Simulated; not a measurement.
# Pb2F2Cl2, a composed functional: a self-consistent calculation at fixed positions

Program: an electronic-structure code (development build), plane waves with its own PAW datasets. The cell is strained, with displaced atoms. It was generated, and needn't be a real material.

## Input

Lengths are in Å, energies in eV and positions fractional. Keys for the starting density, mixing and convergence are left out.

```yaml
crystal:
  lattice:
    - [4.209173, 0.000588, -0.005125]
    - [0.000588, 4.196463, 5.5e-05]
    - [-0.009025, 9.7e-05, 7.398426]
  atoms:
    - { symbol: Pb, position: [0.985303, 0.483237, 0.199649] }
    - { symbol: Pb, position: [0.511164, 0.995759, 0.80218] }
    - { symbol: F, position: [0.992967, 0.980985, 0.99913] }
    - { symbol: F, position: [0.514182, 0.514088, 0.019578] }
    - { symbol: Cl, position: [0.005008, 0.483973, 0.649473] }
    - { symbol: Cl, position: [0.504923, 0.985205, 0.3448] }
kpoints:
  mp_grid: { grid: [4, 4, 3], shift: [0.5, 0.0, 0.5] }
magnetization:
  spin_polarized: false
scf:
  occupations: { method: fermi_dirac }
  lower_state_search: "off"
hamiltonian:
  pseudopotentials: { kind: paw }
  xc: { exchange: slater, correlation: pbe }
basis:
  ecutwfc: 420
```

## Result

- Free energy: -26635.6359 eV per cell, -4439.2727 eV per atom (its zero depends on the PAW datasets)
- Energy extrapolated to zero smearing: -26635.6359 eV per cell
- Valence electrons: 56
- k-points at the start of the run: 24
- Spin: not polarised

Electrons near each atom are the smooth valence density's integral over a sphere (radii in Å: Pb 1.40, F 0.96, Cl 1.28). The spheres may overlap, only waves up to 11 Å⁻¹ are summed, and the values aren't ionic charges.

| Atom | Electrons |
|---|---|
| Pb 1 | 11.72 |
| Pb 2 | 11.68 |
| F 3 | 6.60 |
| F 4 | 6.60 |
| Cl 5 | 6.07 |
| Cl 6 | 6.08 |

Long-wave Fourier components of the smooth valence density, as its integral over the cell times exp(-iG·r), in electrons:

| h k l | d, Å | Re | Im |
|---|---|---|---|
| 0 0 1 | 7.398 | 13.9 | -1.00 |
| 1 0 0 | 4.209 | 0.01 | 2.38 |
| 0 1 0 | 4.197 | 0.03 | 0.49 |
| 0 0 2 | 3.699 | -5.43 | -1.33 |
| 1 0 -1 | 3.662 | -0.63 | 9.89 |
| 1 0 1 | 3.655 | 0.31 | -7.40 |
| 0 1 1 | 3.650 | -0.09 | 11.3 |
| 0 1 -1 | 3.650 | 0.59 | -9.14 |
| 1 1 0 | 2.972 | -10.7 | -1.64 |
| 1 -1 0 | 2.971 | -10.6 | 1.27 |
| 1 0 -2 | 2.782 | 0.27 | 12.4 |
| 1 0 2 | 2.775 | 0.28 | -12.8 |
| 0 1 2 | 2.775 | -0.98 | 16.7 |
| 0 1 -2 | 2.775 | 1.00 | -13.7 |

This state isn't known to be the ground state.
